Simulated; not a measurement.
# Pb4Br8, LDA: a self-consistent calculation at fixed positions

Program: an electronic-structure code (development build), plane waves with its own PAW datasets. The cell is disordered. It was generated, and needn't be a real material.

## Input

Lengths are in Å, energies in eV and positions fractional. Keys for the starting density, mixing and convergence are left out.

```yaml
crystal:
  lattice:
    - [7.104758, -1.659179, 0.788319]
    - [-0.99364, 7.621525, 1.506918]
    - [0.378385, -0.75323, 7.869556]
  atoms:
    - { symbol: Pb, position: [0.354423, 0.892842, 0.072691] }
    - { symbol: Pb, position: [0.624959, 0.618034, 0.908274] }
    - { symbol: Pb, position: [0.823093, 0.909772, 0.268289] }
    - { symbol: Pb, position: [0.971254, 0.071723, 0.813122] }
    - { symbol: Br, position: [0.454412, 0.305301, 0.657545] }
    - { symbol: Br, position: [0.371051, 0.595903, 0.407364] }
    - { symbol: Br, position: [0.961826, 0.543268, 0.306353] }
    - { symbol: Br, position: [0.254893, 0.253803, 0.211717] }
    - { symbol: Br, position: [0.179242, 0.895758, 0.494093] }
    - { symbol: Br, position: [0.562605, 0.947394, 0.647469] }
    - { symbol: Br, position: [0.730093, 0.26831, 0.087505] }
    - { symbol: Br, position: [0.187557, 0.592011, 0.809558] }
kpoints:
  mp_grid: { grid: [3, 3, 3], shift: [0.0, 0.5, 0.5] }
magnetization:
  spin_polarized: false
scf:
  occupations: { method: cold, width: 0.0216 }
  lower_state_search: "off"
hamiltonian:
  pseudopotentials: { kind: paw }
  xc: lda
basis:
  ecutwfc: 420
```

## Result

- Free energy: -67961.5873 eV per cell, -5663.4656 eV per atom (its zero depends on the PAW datasets)
- Energy extrapolated to zero smearing: -67961.5874 eV per cell
- Valence electrons: 112
- k-points at the start of the run: 14
- Spin: not polarised

Electrons near each atom are the smooth valence density's integral over a sphere (radii in Å: Pb 1.40, Br 1.40). The spheres may overlap, only waves up to 11 Å⁻¹ are summed, and the values aren't ionic charges.

| Atom | Electrons |
|---|---|
| Pb 1 | 11.74 |
| Pb 2 | 11.71 |
| Pb 3 | 11.73 |
| Pb 4 | 11.73 |
| Br 5 | 5.88 |
| Br 6 | 5.88 |
| Br 7 | 5.90 |
| Br 8 | 5.90 |
| Br 9 | 5.92 |
| Br 10 | 5.92 |
| Br 11 | 5.92 |
| Br 12 | 5.92 |

Long-wave Fourier components of the smooth valence density, as the integral over the cell of the density times exp(-iG·r), in electrons:

| h k l | d, Å | Re | Im |
|---|---|---|---|
| 0 0 1 | 7.693 | 13.2 | -2.46 |
| 0 1 0 | 7.320 | 13.4 | 13.2 |
| 1 0 0 | 6.782 | -4.26 | -1.44 |
| 1 -1 0 | 6.143 | 8.76 | 7.75 |
| 0 1 1 | 5.784 | 5.27 | -1.99 |
| 1 0 1 | 5.742 | -3.45 | 1.99 |
| 1 -1 1 | 4.953 | -3.76 | 7.28 |
| 0 1 -1 | 4.925 | -3.71 | 2.95 |
| 1 -1 -1 | 4.660 | 3.32 | -4.81 |
| 1 0 -1 | 4.615 | -4.39 | 10.6 |
| 1 1 0 | 4.291 | 9.45 | -3.66 |
| 1 1 1 | 4.180 | 9.21 | -7.49 |
| 0 0 2 | 3.846 | -10.9 | 6.02 |
| 1 -2 0 | 3.818 | 5.53 | 9.46 |

This state isn't known to be the ground state.
